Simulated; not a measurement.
# Bi2Cd2I2Se4, a composed functional: a self-consistent calculation at fixed positions

Program: an electronic-structure code (development build), plane waves with its own PAW datasets. The cell is strained, with displaced atoms. It was generated, and needn't be a real material.

## Input

Lengths are in Å, energies in eV and positions fractional. Keys for the starting density, mixing and convergence are left out.

```yaml
crystal:
  lattice:
    - [-0.146992, 4.283975, -0.0605]
    - [6.856285, -2.381463, -0.041209]
    - [0.262119, 0.1416, -10.309254]
  atoms:
    - { symbol: Bi, position: [0.280276, 0.594754, 0.285074] }
    - { symbol: Bi, position: [0.658308, 0.384048, 0.69252] }
    - { symbol: Cd, position: [0.058772, 0.009576, 0.507772] }
    - { symbol: Cd, position: [8.2e-05, 0.007182, 0.987097] }
    - { symbol: I, position: [0.316509, 0.74626, 0.897418] }
    - { symbol: I, position: [0.603372, 0.298443, 0.074958] }
    - { symbol: Se, position: [0.889426, 0.832458, 0.264152] }
    - { symbol: Se, position: [0.025062, 0.137051, 0.748794] }
    - { symbol: Se, position: [0.407136, 0.73747, 0.568166] }
    - { symbol: Se, position: [0.665184, 0.286892, 0.436201] }
kpoints:
  mp_grid: { grid: [5, 3, 2], shift: [0.0, 0.0, 0.5] }
magnetization:
  spin_polarized: false
scf:
  occupations: { method: fermi_dirac, width: 0.0717 }
  lower_state_search: "off"
hamiltonian:
  pseudopotentials: { kind: paw }
  xc:
    exchange: { pbe: { weight: 1.0, kappa: 1.04, mu: 0.1393 } }
    correlation: pbesol
basis:
  ecutwfc: 420
```

## Result

- Free energy: -77585.1358 eV per cell, -7758.5136 eV per atom (its zero depends on the PAW datasets)
- Energy extrapolated to zero smearing: -77585.1347 eV per cell
- Valence electrons: 168
- k-points at the start of the run: 15
- Spin: not polarised

Electrons near each atom are the smooth valence density's integral over a sphere (radii in Å: Bi 1.40, Cd 1.40, I 1.40, Se 1.40). The spheres may overlap, only waves up to 11 Å⁻¹ are summed, and the values aren't ionic charges.

| Atom | Electrons |
|---|---|
| Bi 1 | 12.69 |
| Bi 2 | 12.67 |
| Cd 3 | 18.64 |
| Cd 4 | 18.65 |
| I 5 | 15.08 |
| I 6 | 15.08 |
| Se 7 | 15.04 |
| Se 8 | 15.07 |
| Se 9 | 14.84 |
| Se 10 | 14.92 |

Long-wave Fourier components of the smooth valence density, as its integral over the cell times exp(-iG·r), in electrons:

| h k l | d, Å | Re | Im |
|---|---|---|---|
| 0 0 1 | 10.303 | -10.5 | 4.74 |
| 0 1 0 | 6.766 | 23.6 | -0.57 |
| 0 1 1 | 5.755 | 15.6 | 8.11 |
| 0 1 -1 | 5.561 | -6.44 | -8.66 |
| 0 0 2 | 5.151 | 18.3 | 2.21 |
| 0 1 2 | 4.175 | 12.9 | -1.99 |
| 1 -1 0 | 4.161 | 16.0 | -5.23 |
| 0 1 -2 | 4.027 | 36.8 | -11.5 |
| 1 0 0 | 3.996 | 13.2 | -0.88 |
| 1 -1 1 | 3.882 | -8.48 | -2.49 |
| 1 -1 -1 | 3.836 | 13.0 | 0.65 |
| 1 0 1 | 3.775 | 15.3 | -0.76 |
| 1 0 -1 | 3.678 | -5.17 | -3.04 |
| 0 0 3 | 3.434 | 6.58 | 7.77 |

This state isn't known to be the ground state.
